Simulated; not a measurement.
# NiRhF6, LDA with spin-orbit coupling: a self-consistent calculation at fixed positions

Program: an electronic-structure code (development build), plane waves with its own PAW datasets. The cell is a known structure type with other elements put in, at an estimated volume. It was generated, and needn't be a real material.

## Input

Lengths are in Å, energies in eV and positions fractional. Keys for the starting density, mixing and convergence are left out.

```yaml
crystal:
  lattice:
    - [4.937671, 0.0, 0.0]
    - [-2.468835, 4.276152, 0.0]
    - [0.0, -2.850765, 4.676968]
  atoms:
    - { symbol: Ni, position: [0.0, 0.0, 0.0], spin: 2, spin_axis: [0.0, -0.52047, 0.85388] }
    - { symbol: Rh, position: [0.5, 0.0, 0.5], spin: 1, spin_axis: [0.0, -0.52047, 0.85388] }
    - { symbol: F, position: [0.2743, 0.1651, 0.7361] }
    - { symbol: F, position: [0.571, 0.8453, 0.7361] }
    - { symbol: F, position: [0.8908, 0.4618, 0.7361] }
    - { symbol: F, position: [0.7257, 0.8349, 0.2639] }
    - { symbol: F, position: [0.429, 0.1547, 0.2639] }
    - { symbol: F, position: [0.1092, 0.5382, 0.2639] }
kpoints:
  mp_grid: { grid: [5, 5, 4], shift: [0.0, 0.5, 0.0] }
magnetization:
  noncollinear: true
  spin_orbit: true
scf:
  occupations: { method: fermi_dirac }
hamiltonian:
  pseudopotentials: { kind: paw_fr }
  xc: lda
basis:
  ecutwfc: 420
```

## Result

- Free energy: -16811.4163 eV per cell, -2101.4270 eV per atom (its zero depends on the PAW datasets)
- Energy extrapolated to zero smearing: -16811.3287 eV per cell
- Valence electrons: 77
- k-points at the start of the run: 51
- Spin: spinor wavefunctions
- Total spin moment of the cell: about (1.5, -2.2, 0.3) μB

Electrons near each atom are the smooth valence density's integral over a sphere (radii in Å: Ni 1.38, Rh 1.40, F 0.96). The spheres may overlap, only waves up to 11 Å⁻¹ are summed, and the values aren't ionic charges. The spin moments are the program's own, under a smooth weight round each atom that overlaps its neighbours', so an atom can show some of a neighbour's spin and they needn't add up to the total.

| Atom | Electrons | Spin moment (x, y, z), μB |
|---|---|---|
| Ni 1 | 17.02 | 0.89, -1.29, 0.20 |
| Rh 2 | 17.38 | 0.26, -0.42, 0.06 |
| F 3 | 6.68 | 0.08, -0.12, 0.02 |
| F 4 | 6.68 | 0.08, -0.13, 0.03 |
| F 5 | 6.68 | 0.08, -0.13, 0.02 |
| F 6 | 6.68 | 0.08, -0.12, 0.02 |
| F 7 | 6.68 | 0.08, -0.13, 0.03 |
| F 8 | 6.68 | 0.08, -0.13, 0.02 |

Long-wave Fourier components of the smooth valence density, as its integral over the cell times exp(-iG·r), in electrons:

| h k l | d, Å | Re | Im |
|---|---|---|---|
| 0 0 1 | 4.677 | -1.24 | 0.00 |
| 0 1 -1 | 4.090 | -1.10 | 0.00 |
| 1 0 0 | 4.090 | -1.10 | 0.00 |
| 1 -1 0 | 4.090 | -1.10 | 0.00 |
| 0 1 0 | 3.651 | 27.4 | 0.00 |
| 1 0 -1 | 3.651 | 27.4 | 0.00 |
| 1 -1 1 | 3.651 | 27.4 | 0.00 |
| 1 0 1 | 2.712 | 21.7 | 0.00 |
| 1 -1 -1 | 2.712 | 21.7 | 0.00 |
| 0 1 -2 | 2.712 | 21.7 | 0.00 |
| 1 1 -1 | 2.469 | 6.93 | 0.00 |
| 1 -2 1 | 2.469 | 6.93 | 0.00 |
| 2 -1 0 | 2.469 | 6.93 | 0.00 |
| 0 1 1 | 2.346 | 5.96 | 0.00 |

This state isn't known to be the ground state.
